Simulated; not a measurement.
# Zr2S2Si2, PBE: a self-consistent calculation at fixed positions

Program: an electronic-structure code (development build), plane waves with its own PAW datasets. The cell is a known structure type with other elements put in, at an estimated volume. It was generated, and needn't be a real material.

## Input

Lengths are in Å, energies in eV and positions fractional. Keys for the starting density, mixing and convergence are left out.

```yaml
crystal:
  lattice:
    - [3.512016, 0.0, 0.0]
    - [0.0, 3.512016, 0.0]
    - [0.0, 0.0, 7.838069]
  atoms:
    - { symbol: Zr, position: [0.0, 0.5, 0.263] }
    - { symbol: Zr, position: [0.5, 0.0, 0.737] }
    - { symbol: S, position: [0.0, 0.5, 0.62] }
    - { symbol: S, position: [0.5, 0.0, 0.38] }
    - { symbol: Si, position: [0.0, 0.0, 0.0] }
    - { symbol: Si, position: [0.5, 0.5, 0.0] }
kpoints:
  mp_grid: { grid: [5, 5, 3], shift: [0.0, 0.0, 0.0] }
magnetization:
  spin_polarized: false
scf:
  occupations: { method: cold, width: 0.1422 }
  lower_state_search: "off"
hamiltonian:
  pseudopotentials: { kind: paw }
  xc: pbe
basis:
  ecutwfc: 420
```

## Result

- Free energy: -11450.4290 eV per cell, -1908.4048 eV per atom (its zero depends on the PAW datasets)
- Energy extrapolated to zero smearing: -11450.4264 eV per cell
- Valence electrons: 44
- k-points at the start of the run: 12
- Spin: not polarised

Electrons near each atom are the smooth valence density's integral over a sphere (radii in Å: Zr 1.40, S 1.32, Si 1.40). The spheres may overlap, only waves up to 11 Å⁻¹ are summed, and the values aren't ionic charges.

| Atom | Electrons |
|---|---|
| Zr 1 | 10.22 |
| Zr 2 | 10.22 |
| S 3 | 5.50 |
| S 4 | 5.50 |
| Si 5 | 3.79 |
| Si 6 | 3.79 |

Long-wave Fourier components of the smooth valence density, as its integral over the cell times exp(-iG·r), in electrons:

| h k l | d, Å | Re | Im |
|---|---|---|---|
| 0 0 1 | 7.838 | -2.76 | 0.00 |
| 0 0 2 | 3.919 | -10.8 | 0.00 |
| 0 1 1 | 3.205 | 0.00 | 8.72 |
| 0 1 -1 | 3.205 | 0.00 | -8.72 |
| 1 0 1 | 3.205 | 0.00 | -8.72 |
| 1 0 -1 | 3.205 | 0.00 | 8.72 |
| 0 1 2 | 2.615 | 0.00 | 2.51 |
| 0 1 -2 | 2.615 | 0.00 | -2.51 |
| 1 0 2 | 2.615 | 0.00 | -2.51 |
| 1 0 -2 | 2.615 | 0.00 | 2.51 |
| 0 0 3 | 2.613 | 6.07 | 0.00 |
| 1 1 0 | 2.483 | -11.7 | 0.00 |
| 1 -1 0 | 2.483 | -11.7 | 0.00 |
| 1 1 1 | 2.367 | 3.80 | 0.00 |

This state isn't known to be the ground state.
